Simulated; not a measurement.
# La2O6Mn2, r2SCAN: a self-consistent calculation at fixed positions

Program: an electronic-structure code (development build), plane waves with its own PAW datasets. The cell is disordered. It was generated, and needn't be a real material.

## Input

Lengths are in Å, energies in eV and positions fractional. Keys for the starting density, mixing and convergence are left out.

```yaml
crystal:
  lattice:
    - [5.017313, 0.919221, 0.310225]
    - [-0.192913, 5.265527, 1.046326]
    - [-0.25234, -0.462483, 4.837399]
  atoms:
    - { symbol: La, position: [0.522171, 0.373675, 0.329215] }
    - { symbol: La, position: [0.027718, 0.910315, 0.250077] }
    - { symbol: O, position: [0.813749, 0.062012, 0.745697] }
    - { symbol: O, position: [0.77492, 0.634141, 0.003448] }
    - { symbol: O, position: [0.191296, 0.472832, 0.952393] }
    - { symbol: O, position: [0.671189, 0.6722, 0.679901] }
    - { symbol: O, position: [0.879444, 0.332041, 0.98132] }
    - { symbol: O, position: [0.504764, 0.906413, 0.129876] }
    - { symbol: Mn, position: [0.013322, 0.427313, 0.589933] }
    - { symbol: Mn, position: [0.319721, 0.012163, 0.741] }
kpoints:
  mp_grid: { grid: [4, 4, 4], shift: [0.0, 0.5, 0.0] }
magnetization:
  spin_polarized: false
scf:
  occupations: { method: methfessel_paxton, width: 0.0107 }
  lower_state_search: "off"
hamiltonian:
  pseudopotentials: { kind: paw }
  xc: r2scan
basis:
  ecutwfc: 500
```

## Result

- Free energy: -23735.3575 eV per cell, -2373.5357 eV per atom (its zero depends on the PAW datasets)
- Energy extrapolated to zero smearing: -23735.3575 eV per cell
- Valence electrons: 88
- k-points at the start of the run: 32
- Spin: not polarised

Electrons near each atom are the smooth valence density's integral over a sphere (radii in Å: La 1.40, O 0.95, Mn 1.40). The spheres may overlap, only waves up to 11 Å⁻¹ are summed, and the values aren't ionic charges.

| Atom | Electrons |
|---|---|
| La 1 | 8.30 |
| La 2 | 8.26 |
| O 3 | 5.49 |
| O 4 | 5.53 |
| O 5 | 5.56 |
| O 6 | 5.52 |
| O 7 | 5.59 |
| O 8 | 5.59 |
| Mn 9 | 14.67 |
| Mn 10 | 14.18 |

Long-wave Fourier components of the smooth valence density, as the integral over the cell of the density times exp(-iG·r), in electrons:

| h k l | d, Å | Re | Im |
|---|---|---|---|
| 0 1 0 | 5.280 | -2.18 | -4.02 |
| 1 0 0 | 5.049 | 8.06 | 0.68 |
| 0 0 1 | 4.839 | 2.07 | 14.6 |
| 1 1 0 | 3.968 | -15.9 | -15.2 |
| 0 1 1 | 3.769 | 7.47 | 7.59 |
| 1 0 -1 | 3.536 | -6.88 | -2.14 |
| 1 0 1 | 3.453 | -0.15 | 7.73 |
| 1 -1 0 | 3.396 | -8.43 | -1.75 |
| 0 1 -1 | 3.395 | -0.72 | 2.14 |
| 1 1 1 | 3.163 | 13.6 | -14.6 |
| 1 1 -1 | 2.982 | -11.5 | 12.9 |
| 1 -1 -1 | 2.896 | 2.45 | 8.44 |
| 1 -1 1 | 2.677 | -1.91 | -5.36 |
| 0 2 0 | 2.640 | 20.0 | 10.6 |

This state isn't known to be the ground state. Spin polarisation was switched off, and a magnetic state may lie much lower.
